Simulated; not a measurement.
# Rh3Pa, revPBE with spin-orbit coupling: a self-consistent calculation at fixed positions

Program: an electronic-structure code (development build), plane waves with its own PAW datasets. The cell is strained, with displaced atoms. It was generated, and needn't be a real material.

## Input

Lengths are in Å, energies in eV and positions fractional. Keys for the starting density, mixing and convergence are left out.

```yaml
crystal:
  lattice:
    - [4.119261, -0.000362, 0.001683]
    - [-0.000362, 4.130975, 0.007971]
    - [0.001683, 0.007971, 4.111944]
  atoms:
    - { symbol: Rh, position: [0.98659, 0.504029, 0.492558] }
    - { symbol: Rh, position: [0.503606, 0.995195, 0.498512] }
    - { symbol: Rh, position: [0.512222, 0.519227, 0.994895] }
    - { symbol: Pa, position: [0.016336, 0.011962, 0.994389] }
kpoints:
  mp_grid: { grid: [5, 4, 5], shift: [0.0, 0.0, 0.0] }
magnetization:
  noncollinear: true
  spin_orbit: true
scf:
  occupations: { method: methfessel_paxton, width: 0.1376 }
hamiltonian:
  pseudopotentials: { kind: paw_fr }
  xc: revpbe
basis:
  ecutwfc: 420
```

## Result

- Free energy: -32973.4246 eV per cell, -8243.3561 eV per atom (its zero depends on the PAW datasets)
- Energy extrapolated to zero smearing: -32973.4219 eV per cell
- Valence electrons: 64
- k-points at the start of the run: 51
- Spin: spinor wavefunctions, with every site's spin moment under 0.01 μB

Electrons near each atom are the smooth valence density's integral over a sphere (radii in Å: Rh 1.40, Pa 1.40). The spheres may overlap, only waves up to 11 Å⁻¹ are summed, and the values aren't ionic charges.

| Atom | Electrons |
|---|---|
| Rh 1 | 16.28 |
| Rh 2 | 16.29 |
| Rh 3 | 16.28 |
| Pa 4 | 9.81 |

Long-wave Fourier components of the smooth valence density, as its integral over the cell times exp(-iG·r), in electrons:

| h k l | d, Å | Re | Im |
|---|---|---|---|
| 0 1 0 | 4.131 | -5.77 | 1.77 |
| 1 0 0 | 4.119 | -5.90 | 1.66 |
| 0 0 1 | 4.112 | -5.85 | -0.06 |
| 0 1 1 | 2.920 | -5.99 | 0.58 |
| 1 -1 0 | 2.917 | -5.96 | -0.25 |
| 1 1 0 | 2.917 | -6.28 | -3.54 |
| 1 0 1 | 2.911 | -5.95 | -1.33 |
| 1 0 -1 | 2.909 | -6.02 | -0.19 |
| 0 1 -1 | 2.909 | -5.95 | 0.14 |
| 1 1 1 | 2.383 | 27.9 | -0.75 |
| 1 -1 -1 | 2.382 | 28.1 | -0.07 |
| 1 -1 1 | 2.377 | 27.9 | 1.61 |
| 1 1 -1 | 2.375 | 27.7 | -2.41 |
| 0 2 0 | 2.066 | 22.5 | -1.86 |

This state isn't known to be the ground state.
